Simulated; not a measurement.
# As4La4, r2SCAN: a self-consistent calculation at fixed positions

Program: an electronic-structure code (development build), plane waves with its own PAW datasets. The cell is a known structure type with other elements put in, at an estimated volume. It was generated, and needn't be a real material.

## Input

Lengths are in Å, energies in eV and positions fractional. Keys for the starting density, mixing and convergence are left out.

```yaml
crystal:
  lattice:
    - [2.097634, 3.633206, 0.0]
    - [-2.097634, 3.633206, 0.0]
    - [0.0, 0.0, 14.13748]
  atoms:
    - { symbol: As, position: [0.0, 0.0, 0.0] }
    - { symbol: As, position: [0.0, 0.0, 0.5] }
    - { symbol: As, position: [0.3333, 0.3334, 0.75] }
    - { symbol: As, position: [0.6666, 0.6667, 0.25] }
    - { symbol: La, position: [0.3333, 0.3334, 0.125] }
    - { symbol: La, position: [0.6666, 0.6667, 0.625] }
    - { symbol: La, position: [0.3333, 0.3334, 0.375] }
    - { symbol: La, position: [0.6667, 0.6667, 0.875] }
kpoints:
  mp_grid: { grid: [5, 5, 2], shift: [0.0, 0.0, 0.5] }
magnetization:
  spin_polarized: false
scf:
  occupations: { method: fermi_dirac }
  lower_state_search: "off"
hamiltonian:
  pseudopotentials: { kind: paw }
  xc: r2scan
basis:
  ecutwfc: 500
```

## Result

- Free energy: -44530.0289 eV per cell, -5566.2536 eV per atom (its zero depends on the PAW datasets)
- Energy extrapolated to zero smearing: -44530.0162 eV per cell
- Valence electrons: 104
- k-points at the start of the run: 25
- Spin: not polarised

Electrons near each atom are the smooth valence density's integral over a sphere (radii in Å: As 1.40, La 1.40). The spheres may overlap, only waves up to 11 Å⁻¹ are summed, and the values aren't ionic charges.

| Atom | Electrons |
|---|---|
| As 1 | 14.35 |
| As 2 | 14.35 |
| As 3 | 14.36 |
| As 4 | 14.36 |
| La 5 | 8.23 |
| La 6 | 8.23 |
| La 7 | 8.23 |
| La 8 | 8.23 |

Long-wave Fourier components of the smooth valence density, as the integral over the cell of the density times exp(-iG·r), in electrons:

| h k l | d, Å | Re | Im |
|---|---|---|---|
| 0 0 2 | 7.069 | -0.02 | 0.00 |
| 0 1 0 | 3.633 | 0.85 | 0.01 |
| 1 0 0 | 3.633 | 0.85 | -0.01 |
| 1 1 0 | 3.633 | 0.86 | 0.00 |
| 0 0 4 | 3.534 | 24.7 | 0.00 |
| 0 1 1 | 3.519 | 7.03 | 0.00 |
| 0 1 -1 | 3.519 | -7.03 | 0.00 |
| 1 0 1 | 3.519 | 7.03 | 0.01 |
| 1 0 -1 | 3.519 | -7.03 | 0.00 |
| 1 1 1 | 3.519 | -7.04 | 0.00 |
| 1 1 -1 | 3.519 | 7.03 | 0.00 |
| 0 1 2 | 3.231 | 32.0 | 0.00 |
| 0 1 -2 | 3.231 | 32.0 | 0.00 |
| 1 0 2 | 3.231 | 32.0 | 0.01 |

This state isn't known to be the ground state.
